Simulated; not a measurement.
# Cu2Y, r2SCAN: a self-consistent calculation at fixed positions

Program: an electronic-structure code (development build), plane waves with its own PAW datasets. The cell is a known structure type with other elements put in, at an estimated volume. It was generated, and needn't be a real material.

## Input

Lengths are in Å, energies in eV and positions fractional. Keys for the starting density, mixing and convergence are left out.

```yaml
crystal:
  lattice:
    - [4.39755881, 0.0, 0.0]
    - [-2.19877991, 3.80840172, 0.0]
    - [0.0, 0.0, 3.15359534]
  atoms:
    - { symbol: Cu, position: [0.3333, 0.6667, 0.4783] }
    - { symbol: Cu, position: [0.6667, 0.3333, 0.5217] }
    - { symbol: "Y", position: [0.0, 0.0, 0.0] }
kpoints:
  mp_grid: { grid: [5, 5, 6], shift: [0.0, 0.0, 0.0] }
magnetization:
  spin_polarized: false
scf:
  occupations: { method: fermi_dirac }
  lower_state_search: "off"
hamiltonian:
  pseudopotentials: { kind: paw }
  xc: r2scan
basis:
  ecutwfc: 500
```

## Result

- Free energy: -17122.7667 eV per cell, -5707.5889 eV per atom (its zero depends on the PAW datasets)
- Energy extrapolated to zero smearing: -17122.7386 eV per cell
- Valence electrons: 49
- k-points at the start of the run: 48
- Spin: not polarised

Electrons near each atom are the smooth valence density's integral over a sphere (radii in Å: Cu 1.40, Y 1.40). The spheres may overlap, only waves up to 11 Å⁻¹ are summed, and the values aren't ionic charges.

| Atom | Electrons |
|---|---|
| Cu 1 | 18.65 |
| Cu 2 | 18.65 |
| Y 3 | 8.90 |

Long-wave Fourier components of the smooth valence density, as its integral over the cell times exp(-iG·r), in electrons:

| h k l | d, Å | Re | Im |
|---|---|---|---|
| 1 0 0 | 3.808 | -9.36 | 0.00 |
| 0 1 0 | 3.808 | -9.36 | 0.00 |
| 1 -1 0 | 3.808 | -9.37 | 0.00 |
| 0 0 1 | 3.154 | -24.1 | 0.00 |
| 1 0 1 | 2.429 | 13.8 | 0.00 |
| 1 0 -1 | 2.429 | 19.9 | 0.00 |
| 0 1 1 | 2.429 | 19.9 | 0.00 |
| 0 1 -1 | 2.429 | 13.8 | 0.00 |
| 1 -1 1 | 2.429 | 19.9 | 0.00 |
| 1 -1 -1 | 2.429 | 13.8 | 0.00 |
| 1 1 0 | 2.199 | 27.7 | 0.00 |
| 1 -2 0 | 2.199 | 27.7 | 0.00 |
| 2 -1 0 | 2.199 | 27.7 | 0.00 |
| 2 0 0 | 1.904 | -8.35 | 0.00 |

This state isn't known to be the ground state.
